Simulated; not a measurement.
# Zr2Cs2Br6, a composed functional: a self-consistent calculation at fixed positions

Program: an electronic-structure code (development build), plane waves with its own PAW datasets. The cell is a known structure type with other elements put in, at an estimated volume. It was generated, and needn't be a real material.

## Input

Lengths are in Å, energies in eV and positions fractional. Keys for the starting density, mixing and convergence are left out.

```yaml
crystal:
  lattice:
    - [3.770951, 6.531476, 0.0]
    - [-3.770951, 6.531476, 0.0]
    - [0.0, 0.0, 6.296541]
  atoms:
    - { symbol: Zr, position: [0.0, 0.0, 0.0] }
    - { symbol: Zr, position: [0.0, 0.0, 0.5] }
    - { symbol: Cs, position: [0.3333, 0.3334, 0.75] }
    - { symbol: Cs, position: [0.6666, 0.6667, 0.25] }
    - { symbol: Br, position: [0.16, 0.16, 0.25] }
    - { symbol: Br, position: [0.84, 0.32, 0.75] }
    - { symbol: Br, position: [0.68, 0.16, 0.25] }
    - { symbol: Br, position: [0.84, 0.84, 0.75] }
    - { symbol: Br, position: [0.16, 0.68, 0.25] }
    - { symbol: Br, position: [0.32, 0.84, 0.75] }
kpoints:
  mp_grid: { grid: [2, 2, 2], shift: [0, 0, 0] }
magnetization:
  spin_polarized: false
scf:
  occupations: { method: fermi_dirac }
hamiltonian:
  pseudopotentials: { kind: paw }
  xc:
    exchange: pbe
    correlation: pbe
    exx: { coeff: 0.26, omega: 0.327 }
basis:
  ecutwfc: 420
```

## Result

The hybrid ran on the mesh above. Its free energy and density were then corrected to a 3×3×3 mesh, by adding the change that a PBE run showed between the two meshes.

- Free energy: -36447.7763 eV per cell, -3644.7776 eV per atom (its zero depends on the PAW datasets)
- Valence electrons: 84
- k-points at the start of the run: 6
- Spin: not polarised

Electrons near each atom are the smooth valence density's integral over a sphere (radii in Å: Zr 1.40, Cs 1.40, Br 1.40). The spheres may overlap, only waves up to 11 Å⁻¹ are summed, and the values aren't ionic charges.

| Atom | Electrons |
|---|---|
| Zr 1 | 10.30 |
| Zr 2 | 10.30 |
| Cs 3 | 6.69 |
| Cs 4 | 6.69 |
| Br 5 | 6.26 |
| Br 6 | 6.26 |
| Br 7 | 6.26 |
| Br 8 | 6.26 |
| Br 9 | 6.26 |
| Br 10 | 6.26 |

Long-wave Fourier components of the smooth valence density, as its integral over the cell times exp(-iG·r), in electrons:

| h k l | d, Å | Re | Im |
|---|---|---|---|
| 0 1 0 | 6.532 | 20.9 | 0.00 |
| 1 0 0 | 6.532 | 20.9 | 0.00 |
| 1 1 0 | 6.532 | 20.9 | 0.00 |
| 0 1 1 | 4.533 | 1.63 | 0.00 |
| 0 1 -1 | 4.533 | -1.63 | 0.00 |
| 1 0 1 | 4.533 | 1.63 | 0.00 |
| 1 0 -1 | 4.533 | -1.63 | 0.00 |
| 1 1 1 | 4.533 | -1.63 | 0.00 |
| 1 1 -1 | 4.533 | 1.63 | 0.00 |
| 1 -1 0 | 3.771 | 15.7 | 0.01 |
| 1 2 0 | 3.771 | 15.7 | 0.00 |
| 2 1 0 | 3.771 | 15.7 | 0.00 |
| 0 2 0 | 3.266 | -0.13 | 0.00 |
| 2 0 0 | 3.266 | -0.13 | 0.00 |

This state isn't known to be the ground state.
